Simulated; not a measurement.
# YTe, PBE: a self-consistent calculation at fixed positions

Program: an electronic-structure code (development build), plane waves with its own PAW datasets. The cell matches entry 1539910 of the Crystallography Open Database, at 1.009 times its volume per atom.

## Input

Lengths are in Å, energies in eV and positions fractional. Keys for the starting density, mixing and convergence are left out.

```yaml
crystal:
  lattice:
    - [0.0, 3.049537, 3.049537]
    - [3.049537, 0.0, 3.049537]
    - [3.049537, 3.049537, 0.0]
  atoms:
    - { symbol: "Y", position: [0.5, 0.5, 0.5] }
    - { symbol: Te, position: [0.0, 0.0, 0.0] }
kpoints:
  mp_grid: { grid: [5, 5, 5], shift: [0.0, 0.0, 0.0] }
magnetization:
  spin_polarized: false
scf:
  occupations: { method: fermi_dirac }
  lower_state_search: "off"
hamiltonian:
  pseudopotentials: { kind: paw }
  xc: pbe
basis:
  ecutwfc: 420
```

## Result

- Free energy: -10831.2925 eV per cell, -5415.6463 eV per atom (its zero depends on the PAW datasets)
- Energy extrapolated to zero smearing: -10831.2710 eV per cell
- Valence electrons: 27
- k-points at the start of the run: 10
- Spin: not polarised

Electrons near each atom are the smooth valence density's integral over a sphere (radii in Å: Y 1.40, Te 1.40). The spheres may overlap, only waves up to 11 Å⁻¹ are summed, and the values aren't ionic charges.

| Atom | Electrons |
|---|---|
| Y 1 | 8.91 |
| Te 2 | 14.31 |

Long-wave Fourier components of the smooth valence density, as its integral over the cell times exp(-iG·r), in electrons:

| h k l | d, Å | Re | Im |
|---|---|---|---|
| 0 0 1 | 3.521 | 4.52 | 0.00 |
| 0 1 0 | 3.521 | 4.52 | 0.00 |
| 1 0 0 | 3.521 | 4.52 | 0.00 |
| 1 1 1 | 3.521 | 4.52 | 0.00 |
| 0 1 1 | 3.050 | 14.8 | 0.00 |
| 1 0 1 | 3.050 | 14.8 | 0.00 |
| 1 1 0 | 3.050 | 14.8 | 0.00 |
| 0 1 -1 | 2.156 | 9.87 | 0.00 |
| 1 0 -1 | 2.156 | 9.87 | 0.00 |
| 1 1 2 | 2.156 | 9.87 | 0.00 |
| 1 2 1 | 2.156 | 9.87 | 0.00 |
| 1 -1 0 | 2.156 | 9.87 | 0.00 |
| 2 1 1 | 2.156 | 9.87 | 0.00 |
| 0 1 2 | 1.839 | 2.89 | 0.00 |

This state isn't known to be the ground state.
